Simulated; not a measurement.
# Co2Lu2Cu2Te6, r2SCAN: a self-consistent calculation at fixed positions

Program: an electronic-structure code (development build), plane waves with its own PAW datasets. The cell is a known structure type with other elements put in, at an estimated volume. It was generated, and needn't be a real material.

## Input

Lengths are in Å, energies in eV and positions fractional. Keys for the starting density, mixing and convergence are left out.

```yaml
crystal:
  lattice:
    - [4.066436, 0.0, 0.0]
    - [2.033218, -6.765681, 0.0]
    - [0.0, 0.0, -10.52896]
  atoms:
    - { symbol: Co, position: [0.75518, 0.48964, 0.75] }
    - { symbol: Co, position: [0.24482, 0.51036, 0.25] }
    - { symbol: Lu, position: [0.0, 0.0, 0.0] }
    - { symbol: Lu, position: [0.0, 0.0, 0.5] }
    - { symbol: Cu, position: [0.47008, 0.05984, 0.75] }
    - { symbol: Cu, position: [0.52992, 0.94016, 0.25] }
    - { symbol: Te, position: [0.08013, 0.83974, 0.75] }
    - { symbol: Te, position: [0.91987, 0.16026, 0.25] }
    - { symbol: Te, position: [0.35886, 0.28228, 0.93912] }
    - { symbol: Te, position: [0.64114, 0.71772, 0.43912] }
    - { symbol: Te, position: [0.64114, 0.71772, 0.06088] }
    - { symbol: Te, position: [0.35886, 0.28228, 0.56088] }
kpoints:
  mp_grid: { grid: [5, 3, 2], shift: [0.0, 0.0, 0.0] }
magnetization:
  spin_polarized: false
scf:
  occupations: { method: fermi_dirac, width: 0.0125 }
  lower_state_search: "off"
hamiltonian:
  pseudopotentials: { kind: paw }
  xc: r2scan
basis:
  ecutwfc: 500
```

## Result

- Free energy: -94981.5034 eV per cell, -7915.1253 eV per atom (its zero depends on the PAW datasets)
- Energy extrapolated to zero smearing: -94981.4985 eV per cell
- Valence electrons: 218
- k-points at the start of the run: 16
- Spin: not polarised

Electrons near each atom are the smooth valence density's integral over a sphere (radii in Å: Co 1.39, Lu 1.40, Cu 1.40, Te 1.40). The spheres may overlap, only waves up to 11 Å⁻¹ are summed, and the values aren't ionic charges.

| Atom | Electrons |
|---|---|
| Co 1 | 15.81 |
| Co 2 | 15.81 |
| Lu 3 | 23.05 |
| Lu 4 | 23.05 |
| Cu 5 | 18.81 |
| Cu 6 | 18.81 |
| Te 7 | 14.34 |
| Te 8 | 14.34 |
| Te 9 | 14.28 |
| Te 10 | 14.28 |
| Te 11 | 14.28 |
| Te 12 | 14.28 |

Long-wave Fourier components of the smooth valence density, as its integral over the cell times exp(-iG·r), in electrons:

| h k l | d, Å | Re | Im |
|---|---|---|---|
| 0 1 0 | 6.766 | 50.9 | 0.00 |
| 0 1 1 | 5.692 | 11.8 | 0.00 |
| 0 1 -1 | 5.692 | -11.8 | 0.00 |
| 0 0 2 | 5.264 | -9.96 | 0.00 |
| 0 1 2 | 4.155 | 18.6 | 0.00 |
| 0 1 -2 | 4.155 | 18.6 | 0.00 |
| 1 0 0 | 3.894 | -0.50 | 0.00 |
| 1 1 0 | 3.894 | -0.44 | 0.00 |
| 1 0 1 | 3.652 | 1.81 | 0.00 |
| 1 0 -1 | 3.652 | -1.81 | 0.00 |
| 1 1 1 | 3.652 | -1.80 | 0.00 |
| 1 1 -1 | 3.652 | 1.80 | 0.00 |
| 0 2 0 | 3.383 | 38.3 | 0.00 |
| 0 2 1 | 3.221 | -6.75 | 0.00 |

This state isn't known to be the ground state.
